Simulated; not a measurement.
# Ti6Si2C4, PBE: a self-consistent calculation at fixed positions

Program: an electronic-structure code (development build), plane waves with its own PAW datasets. The cell matches entry 9009647 of the Crystallography Open Database, at 0.971 times its volume per atom.

## Input

Lengths are in Å, energies in eV and positions fractional. Keys for the starting density, mixing and convergence are left out.

```yaml
crystal:
  lattice:
    - [1.513579, 2.621594, 0.0]
    - [-1.513579, 2.621594, 0.0]
    - [0.0, 0.0, 17.448613]
  atoms:
    - { symbol: Ti, position: [0.0, 0.0, 0.0] }
    - { symbol: Ti, position: [0.0, 0.0, 0.5] }
    - { symbol: Ti, position: [0.66667, 0.66666, 0.1355] }
    - { symbol: Ti, position: [0.33334, 0.33333, 0.6355] }
    - { symbol: Ti, position: [0.66667, 0.66666, 0.3645] }
    - { symbol: Ti, position: [0.33333, 0.33333, 0.8645] }
    - { symbol: Si, position: [0.0, 0.0, 0.25] }
    - { symbol: Si, position: [0.0, 0.0, 0.75] }
    - { symbol: C, position: [0.33333, 0.33334, 0.0722] }
    - { symbol: C, position: [0.66666, 0.66667, 0.5722] }
    - { symbol: C, position: [0.33333, 0.33334, 0.4278] }
    - { symbol: C, position: [0.66667, 0.66667, 0.9278] }
kpoints:
  mp_grid: { grid: [7, 7, 1], shift: [0.0, 0.0, 0.5] }
magnetization:
  spin_polarized: false
scf:
  occupations: { method: fermi_dirac }
  lower_state_search: "off"
hamiltonian:
  pseudopotentials: { kind: paw }
  xc: pbe
basis:
  ecutwfc: 420
```

## Result

- Free energy: -17283.2204 eV per cell, -1440.2684 eV per atom (its zero depends on the PAW datasets)
- Energy extrapolated to zero smearing: -17283.1185 eV per cell
- Valence electrons: 96
- k-points at the start of the run: 8
- Spin: not polarised

Electrons near each atom are the smooth valence density's integral over a sphere (radii in Å: Ti 1.40, Si 1.40, C 1.06). The spheres may overlap, only waves up to 11 Å⁻¹ are summed, and the values aren't ionic charges.

| Atom | Electrons |
|---|---|
| Ti 1 | 11.66 |
| Ti 2 | 11.66 |
| Ti 3 | 11.53 |
| Ti 4 | 11.53 |
| Ti 5 | 11.53 |
| Ti 6 | 11.53 |
| Si 7 | 3.41 |
| Si 8 | 3.41 |
| C 9 | 4.04 |
| C 10 | 4.04 |
| C 11 | 4.04 |
| C 12 | 4.04 |

Long-wave Fourier components of the smooth valence density, as its integral over the cell times exp(-iG·r), in electrons:

| h k l | d, Å | Re | Im |
|---|---|---|---|
| 0 0 2 | 8.724 | 18.9 | 0.00 |
| 0 0 4 | 4.362 | -16.0 | 0.00 |
| 0 0 6 | 2.908 | 14.7 | 0.00 |
| 0 1 0 | 2.622 | -2.73 | 0.00 |
| 1 0 0 | 2.622 | -2.73 | 0.00 |
| 1 1 0 | 2.622 | -2.73 | 0.00 |
| 0 1 1 | 2.592 | 13.6 | 0.00 |
| 0 1 -1 | 2.592 | -13.6 | 0.00 |
| 1 0 1 | 2.592 | 13.6 | 0.00 |
| 1 0 -1 | 2.592 | -13.6 | 0.00 |
| 1 1 1 | 2.592 | -13.6 | 0.00 |
| 1 1 -1 | 2.592 | 13.6 | 0.00 |
| 0 1 2 | 2.511 | 10.6 | 0.00 |
| 0 1 -2 | 2.511 | 10.6 | 0.00 |

This state isn't known to be the ground state.
